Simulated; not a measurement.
# YGe2Ru2, a composed functional: a self-consistent calculation at fixed positions

Program: an electronic-structure code (development build), plane waves with its own PAW datasets. The cell is a known structure type with other elements put in, at an estimated volume. It was generated, and needn't be a real material.

## Input

Lengths are in Å, energies in eV and positions fractional. Keys for the starting density, mixing and convergence are left out.

```yaml
crystal:
  lattice:
    - [0.0, 4.09892, 0.0]
    - [4.09892, 0.0, 0.0]
    - [2.04946, 2.04946, -5.098425]
  atoms:
    - { symbol: "Y", position: [0.0, 0.0, 0.0] }
    - { symbol: Ge, position: [0.378, 0.378, 0.244] }
    - { symbol: Ge, position: [0.622, 0.622, 0.756] }
    - { symbol: Ru, position: [0.75, 0.25, 0.5] }
    - { symbol: Ru, position: [0.25, 0.75, 0.5] }
kpoints:
  mp_grid: { grid: [3, 3, 2], shift: [0, 0, 0] }
magnetization:
  spin_polarized: false
scf:
  occupations: { method: fermi_dirac, width: 0.0315 }
hamiltonian:
  pseudopotentials: { kind: paw }
  xc: { preset: r2scan0, exx: 0.219 }
basis:
  ecutwfc: 500
```

## Result

The hybrid ran on the mesh above. Its free energy and density were then corrected to a 5×5×4 mesh, by adding the change that an r2SCAN run showed between the two meshes.

- Free energy: -24245.7628 eV per cell, -4849.1526 eV per atom (its zero depends on the PAW datasets)
- Valence electrons: 71
- k-points at the start of the run: 8
- Spin: not polarised

Electrons near each atom are the smooth valence density's integral over a sphere (radii in Å: Y 1.40, Ge 1.40, Ru 1.40). The spheres may overlap, only waves up to 11 Å⁻¹ are summed, and the values aren't ionic charges.

| Atom | Electrons |
|---|---|
| Y 1 | 8.83 |
| Ge 2 | 13.56 |
| Ge 3 | 13.56 |
| Ru 4 | 15.42 |
| Ru 5 | 15.42 |

Long-wave Fourier components of the smooth valence density, as its integral over the cell times exp(-iG·r), in electrons:

| h k l | d, Å | Re | Im |
|---|---|---|---|
| 0 0 1 | 5.098 | -17.8 | 0.00 |
| 0 1 0 | 3.803 | -9.12 | 0.00 |
| 0 1 1 | 3.803 | -9.12 | 0.00 |
| 1 0 0 | 3.803 | -9.12 | 0.00 |
| 1 0 1 | 3.803 | -9.12 | 0.00 |
| 1 1 1 | 2.898 | 5.20 | 0.00 |
| 1 -1 0 | 2.898 | 5.23 | 0.00 |
| 0 1 2 | 2.616 | 16.2 | 0.00 |
| 0 1 -1 | 2.616 | 16.2 | 0.00 |
| 1 0 2 | 2.616 | 16.2 | 0.00 |
| 1 0 -1 | 2.616 | 16.2 | 0.00 |
| 0 0 2 | 2.549 | 2.76 | 0.00 |
| 1 1 0 | 2.520 | 20.9 | 0.00 |
| 1 1 2 | 2.520 | 20.8 | 0.00 |

This state isn't known to be the ground state.
